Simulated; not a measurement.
# BrZr3, r2SCAN: a self-consistent calculation at fixed positions

Program: an electronic-structure code (development build), plane waves with its own PAW datasets. The system is an isolated atom, molecule or cluster in a periodic box.

## Input

Lengths are in Å, energies in eV and positions fractional. Keys for the starting density, mixing and convergence are left out.

```yaml
crystal:
  lattice:
    - [10.879674, 0.0, 0.0]
    - [0.0, 10.555212, 0.0]
    - [0.0, 0.0, 10.323466]
  atoms:
    - { symbol: Br, position: [0.529878947, 0.438670507, 0.385346679], spin: 0.25 }
    - { symbol: Zr, position: [0.645202727, 0.42661743, 0.614653321], spin: 0.25 }
    - { symbol: Zr, position: [0.354797273, 0.349901173, 0.535063665], spin: 0.25 }
    - { symbol: Zr, position: [0.453572986, 0.650098827, 0.490215126], spin: 0.25 }
kpoints:
  mp_grid: { grid: [1, 1, 1], shift: [0.0, 0.0, 0.0] }
magnetization:
  spin_polarized: true
scf:
  occupations: { method: fermi_dirac }
hamiltonian:
  pseudopotentials: { kind: paw }
  xc: r2scan
basis:
  ecutwfc: 500
```

## Result

- Free energy: -15367.3527 eV per cell, -3841.8382 eV per atom (its zero depends on the PAW datasets)
- Energy extrapolated to zero smearing: -15367.3372 eV per cell
- Valence electrons: 43
- k-points at the start of the run: 1
- Spin: collinear
- Total spin moment of the cell: about 1.0 μB

Electrons near each atom are the smooth valence density's integral over a sphere (radii in Å: Br 1.40, Zr 1.40). The spheres may overlap, only waves up to 11 Å⁻¹ are summed, and the values aren't ionic charges. The spin moments are the program's own, from other spheres that don't overlap.

| Atom | Electrons | Spin moment, μB |
|---|---|---|
| Br 1 | 6.27 | 0.01 |
| Zr 2 | 9.91 | 1.14 |
| Zr 3 | 9.97 | -1.20 |
| Zr 4 | 9.90 | 0.59 |

Long-wave Fourier components of the smooth valence density, as its integral over the cell times exp(-iG·r), in electrons:

| h k l | d, Å | Re | Im |
|---|---|---|---|
| 1 0 0 | 10.880 | -31.0 | -1.99 |
| 0 1 0 | 10.555 | -29.3 | -7.34 |
| 0 0 1 | 10.323 | -35.2 | 4.82 |
| 1 1 0 | 7.576 | 20.9 | 0.69 |
| 1 -1 0 | 7.576 | 21.3 | -4.00 |
| 1 0 1 | 7.489 | 22.6 | 2.65 |
| 1 0 -1 | 7.489 | 28.5 | 5.09 |
| 0 1 1 | 7.380 | 27.2 | 1.56 |
| 0 1 -1 | 7.380 | 19.6 | 8.38 |
| 1 1 1 | 6.108 | -15.1 | 0.04 |
| 1 1 -1 | 6.108 | -17.0 | -2.21 |
| 1 -1 1 | 6.108 | -13.1 | 0.87 |
| 1 -1 -1 | 6.108 | -22.8 | 0.43 |
| 2 0 0 | 5.440 | 8.43 | 3.10 |

A later search on this cell and these settings reached a state 1.9 meV per atom lower, so the state above isn't the ground state.
